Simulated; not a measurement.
# Cr2CuGe2O8, PBEsol: a self-consistent calculation at fixed positions

Program: an electronic-structure code (development build), plane waves with its own PAW datasets. The cell is a known structure type with other elements put in, at an estimated volume. It was generated, and needn't be a real material.

## Input

Lengths are in Å, energies in eV and positions fractional. Keys for the starting density, mixing and convergence are left out.

```yaml
crystal:
  lattice:
    - [4.90134169, 0.0, 0.0]
    - [0.45340784, 6.48398304, 0.0]
    - [-1.95304509, -1.69684622, 4.39916112]
  atoms:
    - { symbol: Cr, position: [0.2332, 0.1855, 0.742] }
    - { symbol: Cr, position: [0.7668, 0.8145, 0.258] }
    - { symbol: Cu, position: [0.5, 0.5, 0.5] }
    - { symbol: Ge, position: [0.8607, 0.2785, 0.136] }
    - { symbol: Ge, position: [0.1393, 0.7215, 0.864] }
    - { symbol: O, position: [0.18, 0.342, 0.123] }
    - { symbol: O, position: [0.82, 0.658, 0.877] }
    - { symbol: O, position: [0.892, 0.116, 0.339] }
    - { symbol: O, position: [0.108, 0.884, 0.661] }
    - { symbol: O, position: [0.65, 0.163, 0.755] }
    - { symbol: O, position: [0.35, 0.837, 0.245] }
    - { symbol: O, position: [0.748, 0.527, 0.283] }
    - { symbol: O, position: [0.252, 0.473, 0.717] }
kpoints:
  mp_grid: { grid: [4, 3, 4], shift: [0.5, 0.5, 0.0] }
magnetization:
  spin_polarized: false
scf:
  occupations: { method: fermi_dirac, width: 0.0153 }
  lower_state_search: "off"
hamiltonian:
  pseudopotentials: { kind: paw }
  xc: pbesol
basis:
  ecutwfc: 420
```

## Result

- Free energy: -26275.0152 eV per cell, -2021.1550 eV per atom (its zero depends on the PAW datasets)
- Energy extrapolated to zero smearing: -26275.0078 eV per cell
- Valence electrons: 123
- k-points at the start of the run: 24
- Spin: not polarised

Electrons near each atom are the smooth valence density's integral over a sphere (radii in Å: Cr 1.40, Cu 1.40, Ge 1.40, O 0.95). The spheres may overlap, only waves up to 11 Å⁻¹ are summed, and the values aren't ionic charges.

| Atom | Electrons |
|---|---|
| Cr 1 | 13.91 |
| Cr 2 | 13.91 |
| Cu 3 | 19.05 |
| Ge 4 | 15.96 |
| Ge 5 | 15.96 |
| O 6 | 5.83 |
| O 7 | 5.83 |
| O 8 | 5.82 |
| O 9 | 5.82 |
| O 10 | 5.70 |
| O 11 | 5.70 |
| O 12 | 5.85 |
| O 13 | 5.85 |

Long-wave Fourier components of the smooth valence density, as its integral over the cell times exp(-iG·r), in electrons:

| h k l | d, Å | Re | Im |
|---|---|---|---|
| 0 1 0 | 6.050 | -15.2 | 0.00 |
| 1 0 0 | 4.514 | 6.62 | 0.00 |
| 0 0 1 | 4.399 | -2.67 | 0.00 |
| 0 1 -1 | 4.387 | 4.84 | 0.00 |
| 1 0 -1 | 4.014 | -10.8 | 0.00 |
| 1 1 -1 | 3.833 | 2.62 | 0.00 |
| 1 -1 0 | 3.762 | 16.0 | 0.00 |
| 1 1 0 | 3.490 | 13.1 | 0.00 |
| 0 1 1 | 3.071 | 8.73 | 0.00 |
| 0 2 -1 | 3.059 | -52.5 | 0.00 |
| 0 2 0 | 3.025 | -14.3 | 0.00 |
| 1 -1 -1 | 3.005 | -41.7 | 0.00 |
| 1 2 -1 | 2.787 | 16.1 | 0.00 |
| 1 -1 1 | 2.732 | -6.65 | 0.00 |

This state isn't known to be the ground state.
